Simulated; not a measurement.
# Sb4Pr2Pd2, PBE: a self-consistent calculation at fixed positions

Program: an electronic-structure code (development build), plane waves with its own PAW datasets. The cell is strained, with displaced atoms. It was generated, and needn't be a real material.

## Input

Lengths are in Å, energies in eV and positions fractional. Keys for the starting density, mixing and convergence are left out.

```yaml
crystal:
  lattice:
    - [4.40732, -0.018159, 0.016671]
    - [-0.018159, 4.382674, 0.043564]
    - [0.03657, 0.095561, 9.846211]
  atoms:
    - { symbol: Sb, position: [0.755837, 0.258248, 0.523473] }
    - { symbol: Sb, position: [0.267198, 0.7562, 0.505938] }
    - { symbol: Sb, position: [0.224465, 0.246828, 0.644958] }
    - { symbol: Sb, position: [0.765472, 0.755129, 0.358372] }
    - { symbol: Pr, position: [0.231063, 0.251991, 0.259], spin: 2.0 }
    - { symbol: Pr, position: [0.740926, 0.751821, 0.765375], spin: -2.0 }
    - { symbol: Pd, position: [0.758142, 0.260748, 0.99592], spin: 1.0 }
    - { symbol: Pd, position: [0.274927, 0.758933, 0.006309], spin: -1.0 }
kpoints:
  mp_grid: { grid: [4, 4, 2], shift: [0.0, 0.0, 0.0] }
magnetization:
  spin_polarized: true
scf:
  occupations: { method: fermi_dirac, width: 0.0332 }
hamiltonian:
  pseudopotentials: { kind: paw }
  xc: pbe
basis:
  ecutwfc: 420
```

## Result

- Free energy: -53746.6898 eV per cell, -6718.3362 eV per atom (its zero depends on the PAW datasets)
- Energy extrapolated to zero smearing: -53746.6694 eV per cell
- Valence electrons: 122
- k-points at the start of the run: 20
- Spin: collinear
- Total spin moment of the cell: about 0.1 μB

Electrons near each atom are the smooth valence density's integral over a sphere (radii in Å: Sb 1.40, Pr 1.40, Pd 1.40). The spheres may overlap, only waves up to 11 Å⁻¹ are summed, and the values aren't ionic charges. The spin moments are the program's own, from other spheres that don't overlap.

| Atom | Electrons | Spin moment, μB |
|---|---|---|
| Sb 1 | 13.74 | 0.00 |
| Sb 2 | 13.69 | 0.00 |
| Sb 3 | 13.71 | 0.01 |
| Sb 4 | 13.49 | -0.01 |
| Pr 5 | 10.49 | 2.16 |
| Pr 6 | 10.50 | -2.14 |
| Pd 7 | 17.02 | 0.02 |
| Pd 8 | 17.02 | 0.00 |

Long-wave Fourier components of the smooth valence density, as its integral over the cell times exp(-iG·r), in electrons:

| h k l | d, Å | Re | Im |
|---|---|---|---|
| 0 0 1 | 9.845 | -10.6 | 2.50 |
| 0 0 2 | 4.922 | 30.4 | -1.89 |
| 1 0 0 | 4.407 | 1.14 | 0.41 |
| 0 1 0 | 4.382 | 0.28 | 0.04 |
| 1 0 1 | 4.034 | -3.33 | 0.44 |
| 0 1 1 | 4.033 | 3.13 | 0.87 |
| 1 0 -1 | 4.011 | -1.77 | 1.87 |
| 0 1 -1 | 3.974 | -3.95 | 0.93 |
| 0 1 2 | 3.305 | -19.7 | 0.95 |
| 1 0 2 | 3.296 | -21.3 | -0.17 |
| 0 0 3 | 3.281 | 23.4 | 4.33 |
| 1 0 -2 | 3.271 | 15.2 | 0.54 |
| 0 1 -2 | 3.241 | 18.7 | 0.66 |
| 1 -1 0 | 3.120 | -12.1 | 3.40 |

This state isn't known to be the ground state. An open f shell has many self-consistent states, and a run often ends in a higher one.
